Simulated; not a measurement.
# HfF6Bi2, r2SCAN: a self-consistent calculation at fixed positions

Program: an electronic-structure code (development build), plane waves with its own PAW datasets. The cell is a known structure type with other elements put in, then strained and with its atoms displaced. It was generated, and needn't be a real material.

## Input

Lengths are in Å, energies in eV and positions fractional. Keys for the starting density, mixing and convergence are left out.

```yaml
crystal:
  lattice:
    - [5.773164, -0.088566, -0.184612]
    - [-2.963282, 5.150338, 0.304957]
    - [-0.144915, 0.192747, 4.567129]
  atoms:
    - { symbol: Hf, position: [0.006008, 0.004704, 0.997541] }
    - { symbol: F, position: [0.164433, 0.830933, 0.192575] }
    - { symbol: F, position: [0.169131, 0.344185, 0.208444] }
    - { symbol: F, position: [0.666749, 0.842744, 0.212028] }
    - { symbol: F, position: [0.819636, 0.176364, 0.7888] }
    - { symbol: F, position: [0.326817, 0.158413, 0.802689] }
    - { symbol: F, position: [0.827277, 0.663035, 0.794459] }
    - { symbol: Bi, position: [0.337905, 0.672932, 0.685036] }
    - { symbol: Bi, position: [0.66853, 0.326243, 0.305676] }
kpoints:
  mp_grid: { grid: [4, 4, 4], shift: [0.0, 0.0, 0.0] }
magnetization:
  spin_polarized: false
scf:
  occupations: { method: cold, width: 0.0697 }
  lower_state_search: "off"
hamiltonian:
  pseudopotentials: { kind: paw }
  xc: r2scan
basis:
  ecutwfc: 500
```

## Result

- Free energy: -45416.7656 eV per cell, -5046.3073 eV per atom (its zero depends on the PAW datasets)
- Energy extrapolated to zero smearing: -45416.7660 eV per cell
- Valence electrons: 98
- k-points at the start of the run: 36
- Spin: not polarised

Electrons near each atom are the smooth valence density's integral over a sphere (radii in Å: Hf 1.40, F 0.96, Bi 1.40). The spheres may overlap, only waves up to 11 Å⁻¹ are summed, and the values aren't ionic charges.

| Atom | Electrons |
|---|---|
| Hf 1 | 25.11 |
| F 2 | 6.86 |
| F 3 | 6.74 |
| F 4 | 6.79 |
| F 5 | 6.79 |
| F 6 | 6.86 |
| F 7 | 6.75 |
| Bi 8 | 12.57 |
| Bi 9 | 12.56 |

Long-wave Fourier components of the smooth valence density, as its integral over the cell times exp(-iG·r), in electrons:

| h k l | d, Å | Re | Im |
|---|---|---|---|
| 0 1 0 | 5.091 | 17.3 | -0.67 |
| 1 -1 0 | 5.073 | 14.7 | -0.07 |
| 1 0 0 | 4.960 | 16.1 | -0.33 |
| 0 0 1 | 4.549 | 23.6 | 0.12 |
| 1 -1 -1 | 3.560 | 27.8 | -2.21 |
| 0 1 1 | 3.540 | 18.7 | -0.45 |
| 1 0 -1 | 3.374 | 19.1 | -1.05 |
| 1 0 1 | 3.330 | 27.5 | -1.34 |
| 0 1 -1 | 3.261 | 27.4 | -1.03 |
| 1 -1 1 | 3.237 | 19.5 | -1.32 |
| 1 -2 0 | 2.959 | 21.5 | -1.39 |
| 1 1 0 | 2.891 | 20.8 | -1.17 |
| 2 -1 0 | 2.881 | 21.1 | -2.72 |
| 1 -2 -1 | 2.607 | 7.66 | 0.18 |

This state isn't known to be the ground state.
